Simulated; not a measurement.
# Sb3Ti2CuLu2I2O2, r2SCAN: a self-consistent calculation at fixed positions

Program: an electronic-structure code (development build), plane waves with its own PAW datasets. The cell is a stack of two films. It was generated, and needn't be a real material.

## Input

Lengths are in Å, energies in eV and positions fractional. Keys for the starting density, mixing and convergence are left out.

```yaml
crystal:
  lattice:
    - [3.906049, -0.029585, -0.052039]
    - [0.029585, -3.926208, 0.120368]
    - [-0.244656, -0.565901, 18.309248]
  atoms:
    - { symbol: Sb, position: [0.188819, 0.855415, 0.427036] }
    - { symbol: Sb, position: [0.645748, 0.399344, 0.050098] }
    - { symbol: Ti, position: [0.120339, 0.896342, 0.109031] }
    - { symbol: Ti, position: [0.673237, 0.418013, 0.365346] }
    - { symbol: Sb, position: [0.160963, 0.341644, 0.232126] }
    - { symbol: Cu, position: [0.655385, 0.881644, 0.239292] }
    - { symbol: Lu, position: [0.53463, 0.545053, 0.688025] }
    - { symbol: Lu, position: [0.01912, 0.089055, 0.798792] }
    - { symbol: I, position: [0.027422, 0.073114, 0.59125] }
    - { symbol: I, position: [0.560982, 0.573386, 0.906892] }
    - { symbol: O, position: [0.065856, 0.558848, 0.745398] }
    - { symbol: O, position: [0.583465, 0.050332, 0.738677] }
kpoints:
  mp_grid: { grid: [5, 5, 1], shift: [0.5, 0.5, 0.0] }
magnetization:
  spin_polarized: false
scf:
  occupations: { method: fermi_dirac }
  lower_state_search: "off"
hamiltonian:
  pseudopotentials: { kind: paw }
  xc: r2scan
basis:
  ecutwfc: 500
```

## Result

- Free energy: -76827.6478 eV per cell, -6402.3040 eV per atom (its zero depends on the PAW datasets)
- Energy extrapolated to zero smearing: -76827.5458 eV per cell
- Valence electrons: 184
- k-points at the start of the run: 13
- Spin: not polarised

Electrons near each atom are the smooth valence density's integral over a sphere (radii in Å: Sb 1.40, Ti 1.40, Cu 1.40, Lu 1.40, I 1.40, O 0.95). The spheres may overlap, only waves up to 11 Å⁻¹ are summed, and the values aren't ionic charges.

| Atom | Electrons |
|---|---|
| Sb 1 | 13.11 |
| Sb 2 | 13.20 |
| Ti 3 | 10.57 |
| Ti 4 | 10.50 |
| Sb 5 | 13.13 |
| Cu 6 | 18.43 |
| Lu 7 | 23.05 |
| Lu 8 | 23.15 |
| I 9 | 15.17 |
| I 10 | 15.20 |
| O 11 | 5.83 |
| O 12 | 5.85 |

Long-wave Fourier components of the smooth valence density, as its integral over the cell times exp(-iG·r), in electrons:

| h k l | d, Å | Re | Im |
|---|---|---|---|
| 0 0 1 | 18.278 | 2.38 | 15.6 |
| 0 0 2 | 9.139 | -46.2 | -6.65 |
| 0 0 3 | 6.093 | 4.92 | -13.2 |
| 0 0 4 | 4.570 | 9.32 | 6.67 |
| 0 1 0 | 3.920 | 1.33 | 0.46 |
| 1 0 0 | 3.905 | -2.19 | 9.37 |
| 0 1 1 | 3.883 | -1.73 | -9.67 |
| 1 0 -1 | 3.840 | -9.49 | 6.32 |
| 1 0 1 | 3.797 | -7.46 | 14.3 |
| 0 1 -1 | 3.785 | -18.4 | 3.54 |
| 0 1 2 | 3.686 | -8.59 | 1.67 |
| 0 0 5 | 3.656 | 11.9 | -22.8 |
| 1 0 -2 | 3.627 | 2.45 | -6.90 |
| 1 0 2 | 3.556 | -1.54 | -5.71 |

This state isn't known to be the ground state.
